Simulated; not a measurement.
# S8Lu2Bi4Cu2, r2SCAN: a self-consistent calculation at fixed positions

Program: an electronic-structure code (development build), plane waves with its own PAW datasets. The cell is a known structure type with other elements put in, then strained and with its atoms displaced. It was generated, and needn't be a real material.

## Input

Lengths are in Å, energies in eV and positions fractional. Keys for the starting density, mixing and convergence are left out.

```yaml
crystal:
  lattice:
    - [4.032055, -0.068663, -0.013207]
    - [2.135821, -7.161918, 0.027247]
    - [0.047236, 0.069396, -14.294824]
  atoms:
    - { symbol: S, position: [0.172233, 0.50922, 0.642086] }
    - { symbol: S, position: [0.720663, 0.506877, 0.140693] }
    - { symbol: Lu, position: [0.095638, 0.798272, 0.013852] }
    - { symbol: Lu, position: [0.86529, 0.237592, 0.513298] }
    - { symbol: S, position: [0.996218, 0.950628, 0.777734] }
    - { symbol: S, position: [0.96869, 0.032971, 0.261977] }
    - { symbol: S, position: [0.310366, 0.450177, 0.369048] }
    - { symbol: S, position: [0.705788, 0.524776, 0.856089] }
    - { symbol: Bi, position: [0.416687, 0.216674, 0.813523] }
    - { symbol: Bi, position: [0.666853, 0.765426, 0.330221] }
    - { symbol: Bi, position: [0.61435, 0.686211, 0.716306] }
    - { symbol: Bi, position: [0.34818, 0.298284, 0.183866] }
    - { symbol: S, position: [0.427667, 0.146804, 0.998577] }
    - { symbol: S, position: [0.603013, 0.801841, 0.494045] }
    - { symbol: Cu, position: [0.127446, 0.664943, 0.518088] }
    - { symbol: Cu, position: [0.870186, 0.31713, 0.022838] }
kpoints:
  mp_grid: { grid: [5, 3, 2], shift: [0.0, 0.0, 0.5] }
magnetization:
  spin_polarized: false
scf:
  occupations: { method: fermi_dirac, width: 0.0161 }
  lower_state_search: "off"
hamiltonian:
  pseudopotentials: { kind: paw }
  xc: r2scan
total_charge: 1
basis:
  ecutwfc: 500
```

## Result

- Free energy: -99651.8972 eV per cell, -6228.2436 eV per atom (its zero depends on the PAW datasets)
- Energy extrapolated to zero smearing: -99651.8925 eV per cell
- Valence electrons: 195
- k-points at the start of the run: 15
- Spin: not polarised

Electrons near each atom are the smooth valence density's integral over a sphere (radii in Å: S 1.32, Lu 1.40, Bi 1.40, Cu 1.40). The spheres may overlap, only waves up to 11 Å⁻¹ are summed, and the values aren't ionic charges.

| Atom | Electrons |
|---|---|
| S 1 | 5.53 |
| S 2 | 5.47 |
| Lu 3 | 22.42 |
| Lu 4 | 22.41 |
| S 5 | 5.25 |
| S 6 | 5.16 |
| S 7 | 5.19 |
| S 8 | 5.38 |
| Bi 9 | 12.62 |
| Bi 10 | 12.68 |
| Bi 11 | 12.89 |
| Bi 12 | 12.69 |
| S 13 | 5.37 |
| S 14 | 5.58 |
| Cu 15 | 18.96 |
| Cu 16 | 18.68 |

Long-wave Fourier components of the smooth valence density, as its integral over the cell times exp(-iG·r), in electrons:

| h k l | d, Å | Re | Im |
|---|---|---|---|
| 0 0 1 | 14.294 | 1.58 | 1.03 |
| 0 0 2 | 7.147 | 39.4 | -8.28 |
| 0 1 0 | 7.124 | -18.6 | -1.05 |
| 0 1 -1 | 6.401 | 13.3 | -11.7 |
| 0 1 1 | 6.351 | 4.16 | -13.9 |
| 0 1 -2 | 5.071 | 1.51 | -13.9 |
| 0 1 2 | 5.021 | -10.2 | 10.1 |
| 0 0 3 | 4.765 | -5.47 | -11.3 |
| 0 1 -3 | 3.979 | -0.17 | 33.5 |
| 0 1 3 | 3.943 | 12.3 | 36.5 |
| 1 1 0 | 3.913 | 16.5 | 3.09 |
| 1 0 0 | 3.844 | 23.8 | 7.62 |
| 1 1 1 | 3.778 | 5.97 | -0.14 |
| 1 1 -1 | 3.770 | 0.39 | -4.32 |

This state isn't known to be the ground state.
